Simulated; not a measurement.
# Cl6Br2GeI3, revPBE: a self-consistent calculation at fixed positions

Program: an electronic-structure code (development build), plane waves with its own PAW datasets. The cell is a known structure type with other elements put in, at an estimated volume. It was generated, and needn't be a real material.

## Input

Lengths are in Å, energies in eV and positions fractional. Keys for the starting density, mixing and convergence are left out.

```yaml
crystal:
  lattice:
    - [7.041465, 0.0, 0.0]
    - [1.099138, 7.043095, 0.0]
    - [0.93406, 0.127274, 7.595314]
  atoms:
    - { symbol: Cl, position: [0.71297, 0.69571, 0.44137] }
    - { symbol: Cl, position: [0.28703, 0.30429, 0.55863] }
    - { symbol: Cl, position: [0.84648, 0.2263, 0.49574] }
    - { symbol: Cl, position: [0.15352, 0.7737, 0.50426] }
    - { symbol: Br, position: [0.49223, 0.24783, 0.90691] }
    - { symbol: Br, position: [0.50777, 0.75217, 0.09309] }
    - { symbol: Ge, position: [0.0, 0.5, 0.5] }
    - { symbol: I, position: [0.66146, 0.23133, 0.16842] }
    - { symbol: I, position: [0.33854, 0.76867, 0.83158] }
    - { symbol: I, position: [0.0, 0.0, 0.0] }
    - { symbol: Cl, position: [0.09859, 0.47391, 0.19884] }
    - { symbol: Cl, position: [0.90141, 0.52609, 0.80116] }
kpoints:
  mp_grid: { grid: [3, 3, 3], shift: [0.0, 0.0, 0.5] }
magnetization:
  spin_polarized: false
scf:
  occupations: { method: cold, width: 0.1676 }
  lower_state_search: "off"
hamiltonian:
  pseudopotentials: { kind: paw }
  xc: revpbe
basis:
  ecutwfc: 420
```

## Result

- Free energy: -38928.8848 eV per cell, -3244.0737 eV per atom (its zero depends on the PAW datasets)
- Energy extrapolated to zero smearing: -38928.9021 eV per cell
- Valence electrons: 121
- k-points at the start of the run: 14
- Spin: not polarised

Electrons near each atom are the smooth valence density's integral over a sphere (radii in Å: Cl 1.28, Br 1.40, Ge 1.40, I 1.40). The spheres may overlap, only waves up to 11 Å⁻¹ are summed, and the values aren't ionic charges.

| Atom | Electrons |
|---|---|
| Cl 1 | 6.17 |
| Cl 2 | 6.17 |
| Cl 3 | 6.18 |
| Cl 4 | 6.18 |
| Br 5 | 6.04 |
| Br 6 | 6.04 |
| Ge 7 | 12.98 |
| I 8 | 14.95 |
| I 9 | 14.95 |
| I 10 | 14.96 |
| Cl 11 | 6.18 |
| Cl 12 | 6.18 |

Long-wave Fourier components of the smooth valence density, as its integral over the cell times exp(-iG·r), in electrons:

| h k l | d, Å | Re | Im |
|---|---|---|---|
| 0 0 1 | 7.595 | 7.16 | 0.00 |
| 0 1 0 | 7.042 | -8.45 | 0.00 |
| 1 0 0 | 6.909 | 14.5 | 0.00 |
| 1 0 1 | 5.441 | 3.82 | 0.00 |
| 1 1 0 | 5.353 | 13.6 | 0.00 |
| 0 1 1 | 5.208 | 9.39 | 0.00 |
| 0 1 -1 | 5.121 | 41.9 | 0.00 |
| 1 0 -1 | 4.834 | -32.2 | 0.00 |
| 1 1 1 | 4.607 | 41.1 | 0.00 |
| 1 -1 0 | 4.597 | -26.0 | 0.00 |
| 1 1 -1 | 4.175 | 17.9 | 0.00 |
| 1 -1 1 | 4.056 | 10.1 | 0.00 |
| 1 -1 -1 | 3.820 | 6.84 | 0.00 |
| 0 0 2 | 3.798 | 21.9 | 0.00 |

This state isn't known to be the ground state.
